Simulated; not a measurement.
# Gd4InPGa4, PBE: a self-consistent calculation at fixed positions

Program: an electronic-structure code (development build), plane waves with its own PAW datasets. The cell is a crystal's, with a point defect. It was generated, and needn't be a real material.

## Input

Lengths are in Å, energies in eV and positions fractional. Keys for the starting density, mixing and convergence are left out.

```yaml
crystal:
  lattice:
    - [7.09025, 0.042671, 0.003592]
    - [0.042671, 7.120571, -0.059509]
    - [0.00207, -0.034294, 4.063702]
  atoms:
    - { symbol: Gd, position: [0.17858, 0.676447, 0.488977] }
    - { symbol: Gd, position: [0.310162, 0.194874, 0.477684] }
    - { symbol: Gd, position: [0.82208, 0.322384, 0.486652] }
    - { symbol: Gd, position: [0.671292, 0.833218, 0.47831] }
    - { symbol: In, position: [0.003867, 0.021427, 0.005445] }
    - { symbol: P, position: [0.488677, 0.510324, 0.032716] }
    - { symbol: Ga, position: [0.370648, 0.880563, 0.984255] }
    - { symbol: Ga, position: [0.114781, 0.38013, 0.980405] }
    - { symbol: Ga, position: [0.622254, 0.115338, 0.999676] }
    - { symbol: Ga, position: [0.884971, 0.620435, 0.004329] }
kpoints:
  mp_grid: { grid: [3, 3, 5], shift: [0.5, 0.5, 0.5] }
magnetization:
  spin_polarized: false
scf:
  occupations: { method: fermi_dirac }
  lower_state_search: "off"
hamiltonian:
  pseudopotentials: { kind: paw }
  xc: pbe
basis:
  ecutwfc: 420
```

## Result

- Free energy: -58790.9582 eV per cell, -5879.0958 eV per atom (its zero depends on the PAW datasets)
- Energy extrapolated to zero smearing: -58789.3294 eV per cell
- Valence electrons: 142
- k-points at the start of the run: 23
- Spin: not polarised

Electrons near each atom are the smooth valence density's integral over a sphere (radii in Å: Gd 1.40, In 1.40, P 1.39, Ga 1.40). The spheres may overlap, only waves up to 11 Å⁻¹ are summed, and the values aren't ionic charges.

| Atom | Electrons |
|---|---|
| Gd 1 | 15.96 |
| Gd 2 | 15.99 |
| Gd 3 | 15.97 |
| Gd 4 | 15.94 |
| In 5 | 11.64 |
| P 6 | 4.25 |
| Ga 7 | 12.28 |
| Ga 8 | 12.42 |
| Ga 9 | 12.27 |
| Ga 10 | 12.27 |

Long-wave Fourier components of the smooth valence density, as its integral over the cell times exp(-iG·r), in electrons:

| h k l | d, Å | Re | Im |
|---|---|---|---|
| 0 1 0 | 7.119 | 6.89 | -2.28 |
| 1 0 0 | 7.090 | 9.04 | -1.77 |
| 1 1 0 | 5.054 | -20.8 | -0.75 |
| 1 -1 0 | 4.994 | -21.2 | 4.30 |
| 0 0 1 | 4.063 | 2.07 | -4.51 |
| 0 2 0 | 3.560 | -15.9 | 0.03 |
| 0 1 -1 | 3.555 | 7.02 | 0.48 |
| 2 0 0 | 3.545 | -16.7 | -1.84 |
| 1 0 1 | 3.527 | 8.43 | 0.84 |
| 1 0 -1 | 3.524 | 5.06 | -0.77 |
| 0 1 1 | 3.504 | 7.04 | -0.21 |
| 1 2 0 | 3.197 | 0.13 | -0.67 |
| 2 1 0 | 3.189 | 9.30 | -2.12 |
| 1 1 -1 | 3.184 | -2.15 | -2.32 |

This state isn't known to be the ground state.
